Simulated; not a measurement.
# Ru4Te7, PBE: a self-consistent calculation at fixed positions

Program: an electronic-structure code (development build), plane waves with its own PAW datasets. The cell is a crystal's, with a point defect. It was generated, and needn't be a real material.

## Input

Lengths are in Å, energies in eV and positions fractional. Keys for the starting density, mixing and convergence are left out.

```yaml
crystal:
  lattice:
    - [6.674514, -0.116154, -0.087094]
    - [-0.116154, 6.617717, 0.047323]
    - [-0.087094, 0.047323, 6.419998]
  atoms:
    - { symbol: Ru, position: [0.98509, 0.979743, 0.006672] }
    - { symbol: Ru, position: [0.498451, 0.000131, 0.49785] }
    - { symbol: Ru, position: [0.491679, 0.482581, 0.022277] }
    - { symbol: Ru, position: [0.03831, 0.505591, 0.514258] }
    - { symbol: Te, position: [0.390867, 0.367842, 0.384198] }
    - { symbol: Te, position: [0.117825, 0.626778, 0.876722] }
    - { symbol: Te, position: [0.61903, 0.883862, 0.163527] }
    - { symbol: Te, position: [0.627787, 0.617202, 0.661286] }
    - { symbol: Te, position: [0.861447, 0.317209, 0.136532] }
    - { symbol: Te, position: [0.148855, 0.874775, 0.404357] }
    - { symbol: Te, position: [0.36746, 0.079044, 0.88875] }
kpoints:
  mp_grid: { grid: [3, 3, 3], shift: [0.5, 0.5, 0.0] }
magnetization:
  spin_polarized: false
scf:
  occupations: { method: fermi_dirac }
  lower_state_search: "off"
hamiltonian:
  pseudopotentials: { kind: paw }
  xc: pbe
basis:
  ecutwfc: 420
```

## Result

- Free energy: -72372.8579 eV per cell, -6579.3507 eV per atom (its zero depends on the PAW datasets)
- Energy extrapolated to zero smearing: -72372.7898 eV per cell
- Valence electrons: 176
- k-points at the start of the run: 14
- Spin: not polarised

Electrons near each atom are the smooth valence density's integral over a sphere (radii in Å: Ru 1.40, Te 1.40). The spheres may overlap, only waves up to 11 Å⁻¹ are summed, and the values aren't ionic charges.

| Atom | Electrons |
|---|---|
| Ru 1 | 15.07 |
| Ru 2 | 15.27 |
| Ru 3 | 15.08 |
| Ru 4 | 15.04 |
| Te 5 | 14.19 |
| Te 6 | 14.14 |
| Te 7 | 14.22 |
| Te 8 | 14.07 |
| Te 9 | 14.09 |
| Te 10 | 14.10 |
| Te 11 | 14.12 |

Long-wave Fourier components of the smooth valence density, as its integral over the cell times exp(-iG·r), in electrons:

| h k l | d, Å | Re | Im |
|---|---|---|---|
| 1 0 0 | 6.670 | -13.1 | -12.7 |
| 0 1 0 | 6.614 | -2.83 | 9.66 |
| 0 0 1 | 6.418 | 7.63 | -10.6 |
| 1 -1 0 | 4.780 | -5.41 | -10.8 |
| 1 0 -1 | 4.686 | -1.13 | 10.5 |
| 0 1 1 | 4.638 | -4.79 | -16.8 |
| 1 1 0 | 4.617 | -5.77 | 3.74 |
| 0 1 -1 | 4.574 | 19.6 | 3.98 |
| 1 0 1 | 4.565 | 14.7 | 10.8 |
| 1 -1 -1 | 3.888 | 3.35 | 6.90 |
| 1 -1 1 | 3.782 | 27.7 | 6.02 |
| 1 1 -1 | 3.763 | 21.3 | 9.31 |
| 1 1 1 | 3.733 | 27.4 | -11.3 |
| 2 0 0 | 3.335 | 38.6 | -11.6 |

This state isn't known to be the ground state.
